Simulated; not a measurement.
# NaP4As3, LDA: a self-consistent calculation at fixed positions

Program: an electronic-structure code (development build), plane waves with its own PAW datasets. The cell is a known structure type with other elements put in, then strained and with its atoms displaced. It was generated, and needn't be a real material.

## Input

Lengths are in Å, energies in eV and positions fractional. Keys for the starting density, mixing and convergence are left out.

```yaml
crystal:
  lattice:
    - [2.050824, 3.578341, 0.011742]
    - [-2.073078, 3.59119, 0.006862]
    - [0.019716, -2.362773, 10.420291]
  atoms:
    - { symbol: Na, position: [0.509278, 0.509508, 0.502283] }
    - { symbol: P, position: [0.11003, 0.089719, 0.287528] }
    - { symbol: P, position: [0.896248, 0.910588, 0.709243] }
    - { symbol: P, position: [0.281193, 0.299942, 0.895013] }
    - { symbol: P, position: [0.687808, 0.709455, 0.109183] }
    - { symbol: As, position: [0.211629, 0.22334, 0.667083] }
    - { symbol: As, position: [0.793744, 0.769176, 0.336723] }
    - { symbol: As, position: [0.018723, 0.984801, 0.996841] }
kpoints:
  mp_grid: { grid: [5, 5, 2], shift: [0.0, 0.0, 0.5] }
magnetization:
  spin_polarized: false
scf:
  occupations: { method: fermi_dirac }
  lower_state_search: "off"
hamiltonian:
  pseudopotentials: { kind: paw }
  xc: lda
basis:
  ecutwfc: 420
```

## Result

- Free energy: -18688.3712 eV per cell, -2336.0464 eV per atom (its zero depends on the PAW datasets)
- Energy extrapolated to zero smearing: -18688.3027 eV per cell
- Valence electrons: 74
- k-points at the start of the run: 25
- Spin: not polarised

Electrons near each atom are the smooth valence density's integral over a sphere (radii in Å: Na 1.40, P 1.39, As 1.40). The spheres may overlap, only waves up to 11 Å⁻¹ are summed, and the values aren't ionic charges.

| Atom | Electrons |
|---|---|
| Na 1 | 8.36 |
| P 2 | 4.43 |
| P 3 | 4.46 |
| P 4 | 4.40 |
| P 5 | 4.37 |
| As 6 | 14.26 |
| As 7 | 14.24 |
| As 8 | 13.94 |

Long-wave Fourier components of the smooth valence density, as its integral over the cell times exp(-iG·r), in electrons:

| h k l | d, Å | Re | Im |
|---|---|---|---|
| 0 0 1 | 10.426 | -3.93 | 0.47 |
| 0 0 2 | 5.213 | 3.63 | 0.40 |
| 0 1 0 | 3.561 | 9.87 | 1.58 |
| 1 1 -1 | 3.559 | 9.43 | 0.09 |
| 1 0 0 | 3.544 | 11.9 | -1.14 |
| 1 1 0 | 3.498 | -4.63 | -1.48 |
| 0 1 -1 | 3.493 | -4.71 | -0.20 |
| 0 0 3 | 3.475 | 26.7 | 0.33 |
| 1 0 -1 | 3.472 | -5.11 | -2.16 |
| 0 1 1 | 3.259 | 32.2 | 0.79 |
| 1 1 -2 | 3.252 | 32.2 | -0.48 |
| 1 0 1 | 3.250 | 30.3 | -1.76 |
| 1 1 1 | 3.117 | 12.6 | 0.62 |
| 0 1 -2 | 3.109 | 12.4 | 1.65 |

This state isn't known to be the ground state.
